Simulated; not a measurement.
# In3As4Ca2, r2SCAN: a self-consistent calculation at fixed positions

Program: an electronic-structure code (development build), plane waves with its own PAW datasets. The cell is a crystal's, with a point defect. It was generated, and needn't be a real material.

## Input

Lengths are in Å, energies in eV and positions fractional. Keys for the starting density, mixing and convergence are left out.

```yaml
crystal:
  lattice:
    - [4.188382, -0.001582, 0.009949]
    - [-2.095561, 3.647787, -0.021844]
    - [0.042514, -0.083239, 18.033006]
  atoms:
    - { symbol: In, position: [0.310975, 0.64538, 0.173007] }
    - { symbol: In, position: [0.648325, 0.282661, 0.67258] }
    - { symbol: In, position: [0.327362, 0.624876, 0.322552] }
    - { symbol: As, position: [0.343561, 0.675616, 0.598561] }
    - { symbol: As, position: [0.67667, 0.321273, 0.100675] }
    - { symbol: As, position: [0.361608, 0.675598, 0.892975] }
    - { symbol: As, position: [0.678494, 0.363533, 0.392234] }
    - { symbol: Ca, position: [0.009205, 0.029638, 0.010993] }
    - { symbol: Ca, position: [0.006097, 0.056417, 0.502443] }
kpoints:
  mp_grid: { grid: [5, 5, 1], shift: [0.5, 0.5, 0.5] }
magnetization:
  spin_polarized: false
scf:
  occupations: { method: methfessel_paxton, width: 0.065 }
  lower_state_search: "off"
hamiltonian:
  pseudopotentials: { kind: paw }
  xc: r2scan
basis:
  ecutwfc: 500
```

## Result

- Free energy: -39940.6581 eV per cell, -4437.8509 eV per atom (its zero depends on the PAW datasets)
- Energy extrapolated to zero smearing: -39940.6576 eV per cell
- Valence electrons: 119
- k-points at the start of the run: 13
- Spin: not polarised

Electrons near each atom are the smooth valence density's integral over a sphere (radii in Å: In 1.40, As 1.40, Ca 1.40). The spheres may overlap, only waves up to 11 Å⁻¹ are summed, and the values aren't ionic charges.

| Atom | Electrons |
|---|---|
| In 1 | 11.45 |
| In 2 | 11.34 |
| In 3 | 11.47 |
| As 4 | 14.16 |
| As 5 | 14.21 |
| As 6 | 13.61 |
| As 7 | 14.16 |
| Ca 8 | 8.41 |
| Ca 9 | 8.40 |

Long-wave Fourier components of the smooth valence density, as its integral over the cell times exp(-iG·r), in electrons:

| h k l | d, Å | Re | Im |
|---|---|---|---|
| 0 0 1 | 18.032 | -5.72 | -12.2 |
| 0 0 2 | 9.016 | 12.3 | -11.1 |
| 0 0 3 | 6.011 | 10.3 | 1.20 |
| 0 0 4 | 4.508 | -37.5 | 2.06 |
| 0 1 0 | 3.647 | -23.6 | 2.50 |
| 1 -1 0 | 3.633 | -21.9 | 13.1 |
| 1 0 0 | 3.631 | -23.3 | -7.03 |
| 0 0 5 | 3.607 | -6.54 | 4.86 |
| 0 1 -1 | 3.581 | 7.71 | -6.24 |
| 0 1 1 | 3.568 | -1.03 | 13.2 |
| 1 -1 1 | 3.568 | -3.04 | 4.44 |
| 1 0 -1 | 3.560 | -1.06 | -2.11 |
| 1 0 1 | 3.559 | 4.80 | -2.93 |
| 1 -1 -1 | 3.556 | 5.01 | 0.92 |

This state isn't known to be the ground state.
